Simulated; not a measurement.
# FeCo, LDA: a self-consistent calculation at fixed positions

Program: an electronic-structure code (development build), plane waves with its own PAW datasets. The cell is a known structure type with other elements put in, at an estimated volume. It was generated, and needn't be a real material.

## Input

Lengths are in Å, energies in eV and positions fractional. Keys for the starting density, mixing and convergence are left out.

```yaml
crystal:
  lattice:
    - [3.44950845, 1.72475422, 1.72475422]
    - [1.72475422, 3.44950845, 1.72475422]
    - [1.72475422, 1.72475422, 3.44950845]
  atoms:
    - { symbol: Fe, position: [0.0, 0.0, 0.0], spin: 2.3, spin_axis: [0.0, 0.0, 1.0] }
    - { symbol: Co, position: [0.5, 0.5, 0.5], spin: 1.72, spin_axis: [0.86254, 0.0, 0.50599] }
kpoints:
  mp_grid: { grid: [8, 8, 8], shift: [0.0, 0.0, 0.0] }
magnetization:
  noncollinear: true
  spin_orbit: false
scf:
  occupations: { method: methfessel_paxton, width: 0.0335 }
hamiltonian:
  pseudopotentials: { kind: paw }
  xc: lda
basis:
  ecutwfc: 420
```

## Result

The moments were held by a constraint that the input above leaves out: spin_locking {"lock_directions": true}.

- Free energy: -9482.6176 eV per cell, -4741.3088 eV per atom (its zero depends on the PAW datasets)
- Energy extrapolated to zero smearing: -9482.6177 eV per cell
- Valence electrons: 33
- k-points at the start of the run: 65
- Spin: spinor wavefunctions
- Total spin moment of the cell: about (0.2, 0.0, 0.1) μB

Electrons near each atom are the smooth valence density's integral over a sphere (radii in Å: Fe 1.40, Co 1.39). The spheres may overlap, only waves up to 11 Å⁻¹ are summed, and the values aren't ionic charges. The spin moments are the program's own, under a smooth weight round each atom that overlaps its neighbours', so an atom can show some of a neighbour's spin and they needn't add up to the total.

| Atom | Electrons | Spin moment (x, y, z), μB |
|---|---|---|
| Fe 1 | 16.45 | 0.00, 0.00, 0.00 |
| Co 2 | 17.37 | 0.23, 0.00, 0.13 |

Long-wave Fourier components of the smooth valence density, as its integral over the cell times exp(-iG·r), in electrons:

| h k l | d, Å | Re | Im |
|---|---|---|---|
| 1 1 1 | 3.983 | -1.10 | 0.00 |
| 1 0 0 | 2.080 | -1.19 | 0.00 |
| 0 0 1 | 2.080 | -1.19 | 0.00 |
| 0 1 0 | 2.080 | -1.19 | 0.00 |
| 0 1 1 | 1.992 | 17.8 | 0.00 |
| 1 0 1 | 1.992 | 17.8 | 0.00 |
| 1 1 0 | 1.992 | 17.8 | 0.00 |
| 2 2 2 | 1.992 | 17.8 | 0.00 |
| 1 1 2 | 1.725 | 15.3 | 0.00 |
| 2 1 1 | 1.725 | 15.3 | 0.00 |
| 1 2 1 | 1.725 | 15.3 | 0.00 |
| 2 2 1 | 1.583 | -1.16 | 0.00 |
| 1 2 2 | 1.583 | -1.16 | 0.00 |
| 2 1 2 | 1.583 | -1.16 | 0.00 |
